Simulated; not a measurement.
# V2F6, a composed functional +U: a self-consistent calculation at fixed positions

Program: an electronic-structure code (development build), plane waves with its own PAW datasets. The cell is a known structure type with other elements put in, at an estimated volume. It was generated, and needn't be a real material.

## Input

Lengths are in Å, energies in eV and positions fractional. Keys for the starting density, mixing and convergence are left out.

```yaml
crystal:
  lattice:
    - [4.82752253, 0.0, 0.0]
    - [-2.41376076, 4.1807596, 0.0]
    - [-2.41376076, 1.39358687, 4.50775748]
  atoms:
    - { symbol: V, position: [0.0, 0.0, 0.0] }
    - { symbol: V, position: [0.5, 0.5, 0.5] }
    - { symbol: F, position: [0.9014, 0.75, 0.75] }
    - { symbol: F, position: [0.25, 0.4014, 0.75] }
    - { symbol: F, position: [0.5986, 0.0986, 0.75] }
    - { symbol: F, position: [0.0986, 0.25, 0.25] }
    - { symbol: F, position: [0.75, 0.5986, 0.25] }
    - { symbol: F, position: [0.4014, 0.9014, 0.25] }
kpoints:
  mp_grid: { grid: [5, 5, 4], shift: [0.0, 0.0, 0.5] }
magnetization:
  spin_polarized: false
scf:
  occupations: { method: fermi_dirac }
  lower_state_search: "off"
hamiltonian:
  pseudopotentials: { kind: paw }
  xc: { exchange: b88, correlation: lyp }
  hubbard:
    projectors: all-electron-ortho-atomic
    sites: [{ species: V, l: d, u: 6.96, j: 0.77 }]
basis:
  ecutwfc: 420
```

## Result

- Free energy: -10699.0215 eV per cell, -1337.3777 eV per atom (its zero depends on the PAW datasets)
- Energy extrapolated to zero smearing: -10699.0215 eV per cell
- Valence electrons: 68
- k-points at the start of the run: 30
- Spin: not polarised

Electrons near each atom are the smooth valence density's integral over a sphere (radii in Å: V 1.40, F 0.96). The spheres may overlap, only waves up to 11 Å⁻¹ are summed, and the values aren't ionic charges.

| Atom | Electrons |
|---|---|
| V 1 | 12.85 |
| V 2 | 12.85 |
| F 3 | 6.78 |
| F 4 | 6.78 |
| F 5 | 6.78 |
| F 6 | 6.78 |
| F 7 | 6.78 |
| F 8 | 6.78 |

Eigenvalues of the Hubbard occupation matrices (for one spin):

- V 1 3d: 0.08 0.08 0.16 0.21 0.99
- V 2 3d: 0.08 0.08 0.16 0.21 0.99

Long-wave Fourier components of the smooth valence density, as its integral over the cell times exp(-iG·r), in electrons:

| h k l | d, Å | Re | Im |
|---|---|---|---|
| 0 1 0 | 3.994 | -0.04 | 0.00 |
| 1 0 0 | 3.994 | 0.04 | 0.00 |
| 1 -1 0 | 3.556 | 19.7 | 0.00 |
| 1 0 -1 | 3.556 | 19.9 | 0.00 |
| 0 1 1 | 3.556 | 19.9 | 0.00 |
| 0 1 -1 | 2.629 | 13.3 | 0.00 |
| 1 0 1 | 2.629 | 13.3 | 0.00 |
| 1 -1 -2 | 2.629 | 13.3 | 0.00 |
| 2 -1 -1 | 2.414 | -0.54 | 0.00 |
| 1 1 0 | 2.414 | -0.40 | 0.00 |
| 1 -2 -1 | 2.414 | -0.54 | 0.00 |
| 1 0 -2 | 2.271 | -0.38 | 0.00 |
| 0 1 2 | 2.271 | 0.38 | 0.00 |
| 0 0 2 | 2.254 | -13.8 | 0.00 |

This state isn't known to be the ground state.
